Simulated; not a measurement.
# NaF6P, r2SCAN: a self-consistent calculation at fixed positions

Program: an electronic-structure code (development build), plane waves with its own PAW datasets. The cell is a slab in vacuum. It was generated, and needn't be a real material.

## Input

Lengths are in Å, energies in eV and positions fractional. Keys for the starting density, mixing and convergence are left out.

```yaml
crystal:
  lattice:
    - [5.564337, 0.0, 0.0]
    - [-2.564267, 4.578855, 0.0]
    - [0.0, 0.0, 20.44423037]
  atoms:
    - { symbol: Na, position: [0.664084, 0.265333, 0.51761081] }
    - { symbol: F, position: [0.445977, 0.482153, 0.58070557] }
    - { symbol: F, position: [0.279473, 0.079405, 0.45558103] }
    - { symbol: F, position: [0.862416, 0.085089, 0.45773585] }
    - { symbol: F, position: [0.048148, 0.491728, 0.58033538] }
    - { symbol: F, position: [0.878331, 0.689532, 0.45704175] }
    - { symbol: F, position: [0.450713, 0.874911, 0.58423478] }
    - { symbol: P, position: [0.011214, 0.944314, 0.41576522] }
kpoints:
  mp_grid: { grid: [4, 4, 1], shift: [0.5, 0.0, 0.0] }
magnetization:
  spin_polarized: false
scf:
  occupations: { method: cold, width: 0.0143 }
  lower_state_search: "off"
hamiltonian:
  pseudopotentials: { kind: paw }
  xc: r2scan
efield:
  axis: 3
  dipole_correction: true
  amplitude: -0.063
basis:
  ecutwfc: 500
```

## Result

- Free energy: -7100.0372 eV per cell, -887.5047 eV per atom (its zero depends on the PAW datasets)
- Energy extrapolated to zero smearing: -7100.0369 eV per cell
- Valence electrons: 56
- k-points at the start of the run: 8
- Spin: not polarised

Electrons near each atom are the smooth valence density's integral over a sphere (radii in Å: Na 1.40, F 0.96, P 1.39). The spheres may overlap, only waves up to 11 Å⁻¹ are summed, and the values aren't ionic charges.

| Atom | Electrons |
|---|---|
| Na 1 | 8.40 |
| F 2 | 6.43 |
| F 3 | 6.88 |
| F 4 | 6.85 |
| F 5 | 6.45 |
| F 6 | 6.97 |
| F 7 | 6.43 |
| P 8 | 9.00 |

Long-wave Fourier components of the smooth valence density, as its integral over the cell times exp(-iG·r), in electrons:

| h k l | d, Å | Re | Im |
|---|---|---|---|
| 0 0 1 | 20.444 | -51.3 | 3.48 |
| 0 0 2 | 10.222 | 38.7 | -5.40 |
| 0 0 3 | 6.815 | -21.9 | 4.63 |
| 0 0 4 | 5.111 | 5.27 | -0.89 |
| 1 0 0 | 4.855 | 0.76 | 3.39 |
| 1 0 1 | 4.723 | 2.00 | -11.0 |
| 1 0 -1 | 4.723 | -3.64 | 2.93 |
| 1 -1 0 | 4.654 | -3.42 | -4.79 |
| 0 1 0 | 4.579 | 2.51 | -3.53 |
| 1 -1 1 | 4.538 | -1.62 | -1.03 |
| 1 -1 -1 | 4.538 | 8.16 | 11.3 |
| 0 1 1 | 4.468 | -3.23 | -3.56 |
| 0 1 -1 | 4.468 | -2.16 | 11.7 |
| 1 0 2 | 4.385 | -3.77 | 17.9 |

This state isn't known to be the ground state.
